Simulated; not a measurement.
# NiFe, PBE: a self-consistent calculation at fixed positions

Program: an electronic-structure code (development build), plane waves with its own PAW datasets. The cell is a known structure type with other elements put in, at an estimated volume, with no exact symmetry. It was generated, and needn't be a real material.

## Input

Lengths are in Å, energies in eV and positions fractional. Keys for the starting density, mixing and convergence are left out.

```yaml
crystal:
  lattice:
    - [2.54544536, -0.05208459, 0.08760081]
    - [0.01995019, 2.46824772, -0.04691987]
    - [0.08150425, 0.12853087, 3.59110712]
  atoms:
    - { symbol: Ni, position: [0.986558069, 0.004203833, 0.993741082], spin: 1.1, spin_axis: [0.57742, 0.81644, 0.0028] }
    - { symbol: Fe, position: [0.478139031, 0.512541377, 0.495803813], spin: 2.2, spin_axis: [-0.44258, 0.31012, 0.8414] }
kpoints:
  mp_grid: { grid: [7, 7, 5], shift: [0.0, 0.5, 0.0] }
magnetization:
  noncollinear: true
  spin_orbit: false
scf:
  occupations: { method: fermi_dirac, width: 0.0588 }
hamiltonian:
  pseudopotentials: { kind: paw }
  xc: pbe
basis:
  ecutwfc: 420
```

## Result

The moments were held by a constraint that the input above leaves out: spin_locking {"lock_directions": true}.

- Free energy: -10320.1094 eV per cell, -5160.0547 eV per atom (its zero depends on the PAW datasets)
- Energy extrapolated to zero smearing: -10320.0922 eV per cell
- Valence electrons: 34
- k-points at the start of the run: 123
- Spin: spinor wavefunctions
- Total spin moment of the cell: about (-1.1, 0.8, 2.2) μB

Electrons near each atom are the smooth valence density's integral over a sphere (radii in Å: Ni 1.38, Fe 1.40). The spheres may overlap, only waves up to 11 Å⁻¹ are summed, and the values aren't ionic charges. The spin moments are the program's own, under a smooth weight round each atom that overlaps its neighbours', so an atom can show some of a neighbour's spin and they needn't add up to the total.

| Atom | Electrons | Spin moment (x, y, z), μB |
|---|---|---|
| Ni 1 | 18.00 | -0.02, 0.02, 0.04 |
| Fe 2 | 15.94 | -1.11, 0.78, 2.11 |

Long-wave Fourier components of the smooth valence density, as its integral over the cell times exp(-iG·r), in electrons:

| h k l | d, Å | Re | Im |
|---|---|---|---|
| 0 0 1 | 3.588 | 2.17 | 0.25 |
| 1 0 0 | 2.543 | 2.25 | -0.35 |
| 0 1 0 | 2.468 | 2.22 | 0.47 |
| 1 0 1 | 2.132 | 19.7 | 2.80 |
| 0 1 1 | 2.050 | 19.2 | -0.31 |
| 1 0 -1 | 2.022 | 18.9 | 1.41 |
| 0 1 -1 | 2.017 | 18.8 | -1.57 |
| 0 0 2 | 1.794 | 16.9 | 1.14 |
| 1 -1 0 | 1.784 | 16.6 | 2.62 |
| 1 1 0 | 1.759 | 16.5 | 0.96 |
| 1 -1 1 | 1.615 | 2.04 | -0.30 |
| 1 1 1 | 1.613 | 1.93 | 0.27 |
| 1 -1 -1 | 1.580 | 2.02 | -0.61 |
| 1 1 -1 | 1.548 | 1.91 | -0.05 |
